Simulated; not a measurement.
# O3Bi2K2, HSE06: a self-consistent calculation at fixed positions

Program: an electronic-structure code (development build), plane waves with its own PAW datasets. The cell is a crystal's, with a point defect. It was generated, and needn't be a real material.

## Input

Lengths are in Å, energies in eV and positions fractional. Keys for the starting density, mixing and convergence are left out.

```yaml
crystal:
  lattice:
    - [3.980972, 4.080599, -0.014055]
    - [3.965242, -4.065012, 0.002487]
    - [3.476586, 0.017064, -4.958012]
  atoms:
    - { symbol: O, position: [0.551542, 0.903908, 0.728207] }
    - { symbol: O, position: [0.090822, 0.468973, 0.768978] }
    - { symbol: O, position: [0.900145, 0.537695, 0.228139] }
    - { symbol: Bi, position: [0.147141, 0.854414, 0.758992] }
    - { symbol: Bi, position: [0.851553, 0.145, 0.246253] }
    - { symbol: K, position: [0.617966, 0.383404, 0.754656] }
    - { symbol: K, position: [0.370889, 0.61441, 0.257998] }
kpoints:
  mp_grid: { grid: [2, 2, 2], shift: [0, 0, 0] }
magnetization:
  spin_polarized: false
scf:
  occupations: { method: fermi_dirac, width: 0.0116 }
hamiltonian:
  pseudopotentials: { kind: paw }
  xc: hse06
total_charge: 1
basis:
  ecutwfc: 420
```

## Result

The hybrid ran on the mesh above. Its free energy and density were then corrected to a 4×4×4 mesh, by adding the change that a PBE run showed between the two meshes.

- Free energy: -29585.1599 eV per cell, -4226.4514 eV per atom (its zero depends on the PAW datasets)
- Valence electrons: 65
- k-points at the start of the run: 8
- Spin: not polarised

Electrons near each atom are the smooth valence density's integral over a sphere (radii in Å: O 0.95, Bi 1.40, K 1.40). The spheres may overlap, only waves up to 11 Å⁻¹ are summed, and the values aren't ionic charges.

| Atom | Electrons |
|---|---|
| O 1 | 5.53 |
| O 2 | 5.57 |
| O 3 | 5.54 |
| Bi 4 | 12.59 |
| Bi 5 | 12.55 |
| K 6 | 7.84 |
| K 7 | 7.85 |

Long-wave Fourier components of the smooth valence density, as its integral over the cell times exp(-iG·r), in electrons:

| h k l | d, Å | Re | Im |
|---|---|---|---|
| 1 0 0 | 5.082 | 7.63 | 1.80 |
| 0 1 0 | 5.078 | -2.96 | 3.35 |
| 0 0 1 | 4.953 | 1.36 | 5.63 |
| 1 0 1 | 4.793 | 15.1 | -5.36 |
| 0 1 1 | 4.767 | -10.4 | 3.96 |
| 1 -1 0 | 4.073 | -14.9 | 3.95 |
| 1 1 1 | 3.954 | -1.35 | -4.95 |
| 1 1 0 | 3.250 | 14.2 | -0.84 |
| 1 -1 1 | 3.152 | 15.3 | -4.02 |
| 1 -1 -1 | 3.139 | -16.5 | 1.52 |
| 1 1 2 | 2.952 | -14.4 | 3.25 |
| 0 1 -1 | 2.948 | 4.89 | -3.98 |
| 1 0 -1 | 2.943 | -7.09 | 4.30 |
| 2 0 1 | 2.843 | 34.2 | 4.68 |

This state isn't known to be the ground state.
